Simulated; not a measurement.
# Ir3PrB2, PBE: a self-consistent calculation at fixed positions

Program: an electronic-structure code (development build), plane waves with its own PAW datasets. The cell matches entry 1510724 of the Crystallography Open Database, at 0.999 times its volume per atom.

## Input

Lengths are in Å, energies in eV and positions fractional. Keys for the starting density, mixing and convergence are left out.

```yaml
crystal:
  lattice:
    - [5.50782521, 0.0, 0.0]
    - [-2.75391261, 4.76991357, 0.0]
    - [0.0, 0.0, 3.10159376]
  atoms:
    - { symbol: Ir, position: [0.5, 0.0, 0.5], spin: 1.0 }
    - { symbol: Ir, position: [0.5, 0.5, 0.5], spin: -1.0 }
    - { symbol: Ir, position: [0.0, 0.5, 0.5], spin: 1.0 }
    - { symbol: Pr, position: [0.0, 0.0, 0.0], spin: -2.0 }
    - { symbol: B, position: [0.3333, 0.6667, 0.0] }
    - { symbol: B, position: [0.6666, 0.3333, 0.0] }
kpoints:
  mp_grid: { grid: [4, 4, 6], shift: [0.0, 0.0, 0.5] }
magnetization:
  spin_polarized: true
scf:
  occupations: { method: fermi_dirac }
hamiltonian:
  pseudopotentials: { kind: paw }
  xc: pbe
basis:
  ecutwfc: 420
```

## Result

- Free energy: -43056.2990 eV per cell, -7176.0498 eV per atom (its zero depends on the PAW datasets)
- Energy extrapolated to zero smearing: -43056.1897 eV per cell
- Valence electrons: 70
- k-points at the start of the run: 30
- Spin: collinear
- Total spin moment of the cell: about -1.9 μB

Electrons near each atom are the smooth valence density's integral over a sphere (radii in Å: Ir 1.40, Pr 1.40, B 1.15). The spheres may overlap, only waves up to 11 Å⁻¹ are summed, and the values aren't ionic charges. The spin moments are the program's own, from other spheres that don't overlap.

| Atom | Electrons | Spin moment, μB |
|---|---|---|
| Ir 1 | 16.31 | 0.04 |
| Ir 2 | 16.31 | 0.04 |
| Ir 3 | 16.31 | 0.04 |
| Pr 4 | 10.57 | -1.97 |
| B 5 | 3.17 | 0.01 |
| B 6 | 3.17 | 0.01 |

Long-wave Fourier components of the smooth valence density, as the integral over the cell of the density times exp(-iG·r), in electrons:

| h k l | d, Å | Re | Im |
|---|---|---|---|
| 1 -1 0 | 4.770 | -6.72 | 0.00 |
| 1 0 0 | 4.770 | -6.72 | 0.00 |
| 0 1 0 | 4.770 | -6.71 | 0.00 |
| 0 0 1 | 3.102 | -22.0 | 0.00 |
| 2 -1 0 | 2.754 | -2.02 | 0.00 |
| 1 -2 0 | 2.754 | -2.02 | 0.00 |
| 1 1 0 | 2.754 | -2.02 | 0.00 |
| 1 -1 1 | 2.600 | 11.8 | 0.00 |
| 1 -1 -1 | 2.600 | 11.8 | 0.00 |
| 1 0 1 | 2.600 | 11.8 | 0.00 |
| 1 0 -1 | 2.600 | 11.8 | 0.00 |
| 0 1 1 | 2.600 | 11.8 | 0.00 |
| 0 1 -1 | 2.600 | 11.8 | 0.00 |
| 2 -2 0 | 2.385 | 25.5 | 0.00 |

This state isn't known to be the ground state. An open f shell has many self-consistent states, and a run often ends in a higher one.
